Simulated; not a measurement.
# I2O6Cl2Bi2HoBr, PBE: a self-consistent calculation at fixed positions

Program: an electronic-structure code (development build), plane waves with its own PAW datasets. The cell is a stack of two films. It was generated, and needn't be a real material.

## Input

Lengths are in Å, energies in eV and positions fractional. Keys for the starting density, mixing and convergence are left out.

```yaml
crystal:
  lattice:
    - [8.678818, -0.080217, 0.255675]
    - [0.034414, -3.644485, -0.029558]
    - [0.266871, 0.071916, 9.168356]
  atoms:
    - { symbol: I, position: [0.868651, 0.693288, 0.299995] }
    - { symbol: I, position: [0.627117, 0.191809, 0.099873] }
    - { symbol: O, position: [0.72318, 0.195776, 0.297536] }
    - { symbol: O, position: [0.769179, 0.714827, 0.096573] }
    - { symbol: Cl, position: [0.110669, 0.191919, 0.301202] }
    - { symbol: Cl, position: [0.404519, 0.716834, 0.08382] }
    - { symbol: Bi, position: [0.724856, 0.729788, 0.587374] }
    - { symbol: Bi, position: [0.264334, 0.695291, 0.568041] }
    - { symbol: O, position: [0.828629, 0.217979, 0.579441] }
    - { symbol: O, position: [0.826615, 0.681356, 0.816107] }
    - { symbol: O, position: [0.14658, 0.205865, 0.577976] }
    - { symbol: O, position: [0.148141, 0.677227, 0.828066] }
    - { symbol: Ho, position: [0.990463, 0.206066, 0.834088] }
    - { symbol: Br, position: [0.499686, 0.183232, 0.815141] }
kpoints:
  mp_grid: { grid: [2, 5, 2], shift: [0.5, 0.0, 0.0] }
magnetization:
  spin_polarized: false
scf:
  occupations: { method: fermi_dirac }
  lower_state_search: "off"
hamiltonian:
  pseudopotentials: { kind: paw }
  xc: pbe
basis:
  ecutwfc: 420
```

## Result

- Free energy: -59474.2621 eV per cell, -4248.1616 eV per atom (its zero depends on the PAW datasets)
- Energy extrapolated to zero smearing: -59473.8743 eV per cell
- Valence electrons: 142
- k-points at the start of the run: 10
- Spin: not polarised

Electrons near each atom are the smooth valence density's integral over a sphere (radii in Å: I 1.40, O 0.95, Cl 1.28, Bi 1.40, Ho 1.40, Br 1.40). The spheres may overlap, only waves up to 11 Å⁻¹ are summed, and the values aren't ionic charges.

| Atom | Electrons |
|---|---|
| I 1 | 15.10 |
| I 2 | 15.08 |
| O 3 | 5.64 |
| O 4 | 5.62 |
| Cl 5 | 6.17 |
| Cl 6 | 6.17 |
| Bi 7 | 13.00 |
| Bi 8 | 12.74 |
| O 9 | 5.74 |
| O 10 | 5.56 |
| O 11 | 5.68 |
| O 12 | 5.53 |
| Ho 13 | 18.91 |
| Br 14 | 6.05 |

Long-wave Fourier components of the smooth valence density, as its integral over the cell times exp(-iG·r), in electrons:

| h k l | d, Å | Re | Im |
|---|---|---|---|
| 0 0 1 | 9.156 | -2.26 | 9.31 |
| 1 0 0 | 8.666 | 21.4 | 28.4 |
| 1 0 1 | 6.487 | 6.95 | 19.7 |
| 1 0 -1 | 6.117 | -25.4 | -5.58 |
| 0 0 2 | 4.578 | -11.1 | -8.13 |
| 2 0 0 | 4.333 | -16.9 | -1.60 |
| 1 0 2 | 4.150 | -14.7 | 21.7 |
| 2 0 1 | 4.009 | 28.4 | 4.47 |
| 1 0 -2 | 3.953 | -24.9 | -38.4 |
| 2 0 -1 | 3.831 | 25.0 | -13.7 |
| 0 1 0 | 3.644 | 0.73 | -0.32 |
| 0 1 -1 | 3.405 | -0.07 | -12.6 |
| 1 1 0 | 3.382 | -1.98 | -2.44 |
| 0 1 1 | 3.366 | 8.33 | -12.9 |

This state isn't known to be the ground state.
